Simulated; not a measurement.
# Lu2N6C3, PBE with spin-orbit coupling: a self-consistent calculation at fixed positions

Program: an electronic-structure code (development build), plane waves with its own PAW datasets. The cell is strained, with displaced atoms. It was generated, and needn't be a real material.

## Input

Lengths are in Å, energies in eV and positions fractional. Keys for the starting density, mixing and convergence are left out.

```yaml
crystal:
  lattice:
    - [3.091319, 1.902566, 4.929438]
    - [-3.173193, 1.876306, 4.991632]
    - [-0.063678, -3.592094, 4.891421]
  atoms:
    - { symbol: Lu, position: [0.173305, 0.168537, 0.168133] }
    - { symbol: Lu, position: [0.83747, 0.818744, 0.818898] }
    - { symbol: "N", position: [0.818345, 0.406449, 0.017663] }
    - { symbol: "N", position: [0.001753, 0.831889, 0.412503] }
    - { symbol: "N", position: [0.410781, 0.008819, 0.818628] }
    - { symbol: "N", position: [0.990796, 0.58715, 0.184702] }
    - { symbol: "N", position: [0.596918, 0.181777, 0.990577] }
    - { symbol: "N", position: [0.175187, 0.994048, 0.59786] }
    - { symbol: C, position: [0.313467, 0.990476, 0.69246] }
    - { symbol: C, position: [0.712411, 0.288481, 0.001751] }
    - { symbol: C, position: [0.993436, 0.714798, 0.304804] }
kpoints:
  mp_grid: { grid: [4, 4, 4], shift: [0.0, 0.5, 0.0] }
magnetization:
  noncollinear: true
  spin_orbit: true
scf:
  occupations: { method: fermi_dirac }
hamiltonian:
  pseudopotentials: { kind: paw_fr }
  xc: pbe
basis:
  ecutwfc: 420
```

## Result

- Free energy: -32563.2599 eV per cell, -2960.2964 eV per atom (its zero depends on the PAW datasets)
- Energy extrapolated to zero smearing: -32563.2599 eV per cell
- Valence electrons: 92
- k-points at the start of the run: 32
- Spin: spinor wavefunctions, with every site's spin moment under 0.01 μB

Electrons near each atom are the smooth valence density's integral over a sphere (radii in Å: Lu 1.40, N 1.02, C 1.06). The spheres may overlap, only waves up to 11 Å⁻¹ are summed, and the values aren't ionic charges.

| Atom | Electrons |
|---|---|
| Lu 1 | 22.99 |
| Lu 2 | 23.02 |
| N 3 | 5.37 |
| N 4 | 5.45 |
| N 5 | 5.39 |
| N 6 | 5.19 |
| N 7 | 5.37 |
| N 8 | 5.42 |
| C 9 | 5.27 |
| C 10 | 5.21 |
| C 11 | 4.98 |

Long-wave Fourier components of the smooth valence density, as its integral over the cell times exp(-iG·r), in electrons:

| h k l | d, Å | Re | Im |
|---|---|---|---|
| 0 1 0 | 5.137 | 26.5 | 0.53 |
| 1 0 0 | 5.114 | 27.5 | 0.07 |
| 0 0 1 | 5.098 | 25.5 | 0.72 |
| 1 1 1 | 4.936 | -30.7 | -2.22 |
| 1 1 0 | 4.459 | -23.2 | -0.23 |
| 0 1 1 | 4.404 | -25.5 | -2.02 |
| 1 0 1 | 4.311 | -22.8 | -0.31 |
| 1 0 -1 | 3.168 | 22.5 | 17.9 |
| 0 1 -1 | 3.144 | 23.2 | -20.7 |
| 1 -1 0 | 3.132 | 23.0 | -22.1 |
| 1 2 1 | 3.100 | -8.42 | -1.50 |
| 2 1 1 | 3.057 | -10.6 | -0.06 |
| 1 1 2 | 3.032 | -9.42 | -0.90 |
| 1 1 -1 | 2.707 | 5.57 | -0.59 |

This state isn't known to be the ground state.
